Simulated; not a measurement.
# Mn2Li2O4, revPBE with spin-orbit coupling: a self-consistent calculation at fixed positions

Program: an electronic-structure code (development build), plane waves with its own PAW datasets. The cell matches entry 1513956 of the Crystallography Open Database, at 1.019 times its volume per atom.

## Input

Lengths are in Å, energies in eV and positions fractional. Keys for the starting density, mixing and convergence are left out.

```yaml
crystal:
  lattice:
    - [2.82226914, 0.0, 0.0]
    - [0.0, 5.7924433, 0.0]
    - [0.0, 0.0, 4.60014778]
  atoms:
    - { symbol: Mn, position: [0.25, 0.6347, 0.25], spin: 4.5, spin_axis: [0.0, 0.0, 1.0] }
    - { symbol: Mn, position: [0.75, 0.3653, 0.75], spin: -4.5, spin_axis: [0.0, 0.0, 1.0] }
    - { symbol: Li, position: [0.25, 0.126, 0.25] }
    - { symbol: Li, position: [0.75, 0.874, 0.75] }
    - { symbol: O, position: [0.25, 0.144, 0.75] }
    - { symbol: O, position: [0.75, 0.856, 0.25] }
    - { symbol: O, position: [0.25, 0.602, 0.75] }
    - { symbol: O, position: [0.75, 0.398, 0.25] }
kpoints:
  mp_grid: { grid: [6, 3, 4], shift: [0.5, 0.0, 0.5] }
magnetization:
  noncollinear: true
  spin_orbit: true
scf:
  occupations: { method: fermi_dirac, width: 0.0528 }
hamiltonian:
  pseudopotentials: { kind: paw_fr }
  xc: revpbe
basis:
  ecutwfc: 420
```

## Result

- Free energy: -10494.7003 eV per cell, -1311.8375 eV per atom (its zero depends on the PAW datasets)
- Energy extrapolated to zero smearing: -10494.7002 eV per cell
- Valence electrons: 60
- k-points at the start of the run: 24
- Spin: spinor wavefunctions
- Total spin moment of the cell: about (0.0, 0.0, 0.0) μB

Electrons near each atom are the smooth valence density's integral over a sphere (radii in Å: Mn 1.40, Li 1.40, O 0.95). The spheres may overlap, only waves up to 11 Å⁻¹ are summed, and the values aren't ionic charges. The spin moments are the program's own, under a smooth weight round each atom that overlaps its neighbours', so an atom can show some of a neighbour's spin and they needn't add up to the total.

| Atom | Electrons | Spin moment (x, y, z), μB |
|---|---|---|
| Mn 1 | 15.09 | 0.00, 0.00, 3.34 |
| Mn 2 | 15.09 | 0.00, 0.00, -3.34 |
| Li 3 | 3.16 | 0.00, 0.00, 0.00 |
| Li 4 | 3.16 | 0.00, 0.00, 0.00 |
| O 5 | 5.73 | 0.00, 0.00, -0.43 |
| O 6 | 5.73 | 0.00, 0.00, 0.43 |
| O 7 | 5.72 | 0.00, 0.00, -0.15 |
| O 8 | 5.72 | 0.00, 0.00, 0.15 |

Long-wave Fourier components of the smooth valence density, as its integral over the cell times exp(-iG·r), in electrons:

| h k l | d, Å | Re | Im |
|---|---|---|---|
| 0 1 0 | 5.792 | -16.1 | 0.00 |
| 0 1 1 | 3.602 | 15.9 | 0.00 |
| 0 1 -1 | 3.602 | -15.9 | 0.00 |
| 0 2 0 | 2.896 | -2.08 | 0.00 |
| 1 1 0 | 2.537 | 9.86 | 0.00 |
| 1 -1 0 | 2.537 | -9.86 | 0.00 |
| 0 2 1 | 2.451 | -6.35 | 0.00 |
| 0 2 -1 | 2.451 | 6.35 | 0.00 |
| 1 0 1 | 2.406 | -5.90 | 0.00 |
| 1 0 -1 | 2.406 | 5.90 | 0.00 |
| 0 0 2 | 2.300 | -34.6 | 0.00 |
| 1 1 1 | 2.222 | 7.51 | 0.00 |
| 1 1 -1 | 2.222 | -7.51 | 0.00 |
| 1 -1 1 | 2.222 | 7.51 | 0.00 |

This state isn't known to be the ground state.
